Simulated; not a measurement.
# GeSnHGa, r2SCAN: a self-consistent calculation at fixed positions

Program: an electronic-structure code (development build), plane waves with its own PAW datasets. The cell is a known structure type with other elements put in, then strained and with its atoms displaced. It was generated, and needn't be a real material.

## Input

Lengths are in Å, energies in eV and positions fractional. Keys for the starting density, mixing and convergence are left out.

```yaml
crystal:
  lattice:
    - [4.227025, 0.008905, -0.001754]
    - [-2.105801, 3.65209, 0.002674]
    - [-0.002031, 0.002403, 4.882647]
  atoms:
    - { symbol: Ge, position: [0.010897, 0.011599, 0.998224] }
    - { symbol: Sn, position: [0.339103, 0.668283, 0.454198] }
    - { symbol: H, position: [0.668613, 0.329888, 0.935952] }
    - { symbol: Ga, position: [0.668801, 0.340452, 0.600686] }
kpoints:
  mp_grid: { grid: [5, 5, 4], shift: [0.0, 0.0, 0.5] }
magnetization:
  spin_polarized: false
scf:
  occupations: { method: methfessel_paxton, width: 0.2068 }
  lower_state_search: "off"
hamiltonian:
  pseudopotentials: { kind: paw }
  xc: r2scan
basis:
  ecutwfc: 500
```

## Result

- Free energy: -14145.5599 eV per cell, -3536.3900 eV per atom (its zero depends on the PAW datasets)
- Energy extrapolated to zero smearing: -14145.5592 eV per cell
- Valence electrons: 42
- k-points at the start of the run: 50
- Spin: not polarised

Electrons near each atom are the smooth valence density's integral over a sphere (radii in Å: Ge 1.40, Sn 1.40, H 0.66, Ga 1.40). The spheres may overlap, only waves up to 11 Å⁻¹ are summed, and the values aren't ionic charges.

| Atom | Electrons |
|---|---|
| Ge 1 | 12.43 |
| Sn 2 | 12.38 |
| H 3 | 0.65 |
| Ga 4 | 12.39 |

Long-wave Fourier components of the smooth valence density, as its integral over the cell times exp(-iG·r), in electrons:

| h k l | d, Å | Re | Im |
|---|---|---|---|
| 0 0 1 | 4.883 | -7.00 | 3.87 |
| 1 0 0 | 3.666 | 0.25 | 0.65 |
| 0 1 0 | 3.656 | 0.12 | -1.63 |
| 1 -1 0 | 3.653 | 0.91 | -1.10 |
| 1 0 -1 | 2.932 | 23.5 | 1.46 |
| 1 0 1 | 2.932 | 9.93 | -1.35 |
| 0 1 1 | 2.928 | 23.4 | -3.53 |
| 1 -1 -1 | 2.927 | 9.27 | 0.63 |
| 0 1 -1 | 2.925 | 10.1 | -0.03 |
| 1 -1 1 | 2.923 | 23.0 | -2.26 |
| 0 0 2 | 2.441 | 16.9 | -3.42 |
| 1 1 0 | 2.116 | 20.8 | -1.74 |
| 2 -1 0 | 2.114 | 20.8 | -0.73 |
| 1 -2 0 | 2.108 | 20.8 | 1.02 |

This state isn't known to be the ground state.
